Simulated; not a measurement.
# B3C2Y2, r2SCAN: a self-consistent calculation at fixed positions

Program: an electronic-structure code (development build), plane waves with its own PAW datasets. The cell is strained, with displaced atoms. It was generated, and needn't be a real material.

## Input

Lengths are in Å, energies in eV and positions fractional. Keys for the starting density, mixing and convergence are left out.

```yaml
crystal:
  lattice:
    - [3.472664, 0.016422, -0.013189]
    - [1.703138, -6.763541, -0.145455]
    - [0.014065, -0.073258, -3.661778]
  atoms:
    - { symbol: B, position: [0.999087, 0.004814, 0.009252] }
    - { symbol: C, position: [0.101129, 0.78762, 0.008681] }
    - { symbol: C, position: [0.897101, 0.212052, 0.008033] }
    - { symbol: B, position: [0.197159, 0.560699, 0.99262] }
    - { symbol: B, position: [0.782484, 0.43583, 0.00212] }
    - { symbol: "Y", position: [0.365677, 0.271067, 0.512706] }
    - { symbol: "Y", position: [0.643956, 0.726615, 0.507479] }
kpoints:
  mp_grid: { grid: [5, 3, 5], shift: [0.0, 0.0, 0.0] }
magnetization:
  spin_polarized: false
scf:
  occupations: { method: fermi_dirac, width: 0.011 }
  lower_state_search: "off"
hamiltonian:
  pseudopotentials: { kind: paw }
  xc: r2scan
basis:
  ecutwfc: 500
```

## Result

- Free energy: -8696.5830 eV per cell, -1242.3690 eV per atom (its zero depends on the PAW datasets)
- Energy extrapolated to zero smearing: -8696.5826 eV per cell
- Valence electrons: 39
- k-points at the start of the run: 38
- Spin: not polarised

Electrons near each atom are the smooth valence density's integral over a sphere (radii in Å: B 1.15, C 1.06, Y 1.40). The spheres may overlap, only waves up to 11 Å⁻¹ are summed, and the values aren't ionic charges.

| Atom | Electrons |
|---|---|
| B 1 | 3.70 |
| C 2 | 4.25 |
| C 3 | 4.37 |
| B 4 | 3.28 |
| B 5 | 3.33 |
| Y 6 | 9.01 |
| Y 7 | 9.01 |

Long-wave Fourier components of the smooth valence density, as its integral over the cell times exp(-iG·r), in electrons:

| h k l | d, Å | Re | Im |
|---|---|---|---|
| 0 1 0 | 6.767 | -3.16 | -0.14 |
| 0 0 1 | 3.659 | -1.68 | 0.48 |
| 0 2 0 | 3.384 | -12.4 | -0.23 |
| 1 0 0 | 3.372 | -0.72 | 0.34 |
| 1 1 0 | 3.356 | -1.73 | 0.20 |
| 0 1 1 | 3.275 | 1.79 | -0.41 |
| 0 1 -1 | 3.166 | 1.45 | 0.22 |
| 1 -1 0 | 2.765 | 6.12 | -0.34 |
| 1 2 0 | 2.739 | 5.95 | -0.32 |
| 0 2 1 | 2.536 | 7.08 | -0.28 |
| 1 1 1 | 2.495 | 9.51 | -0.69 |
| 1 0 -1 | 2.482 | 9.62 | 0.46 |
| 1 0 1 | 2.477 | 9.89 | -0.61 |
| 1 1 -1 | 2.452 | 9.54 | 0.42 |

This state isn't known to be the ground state.
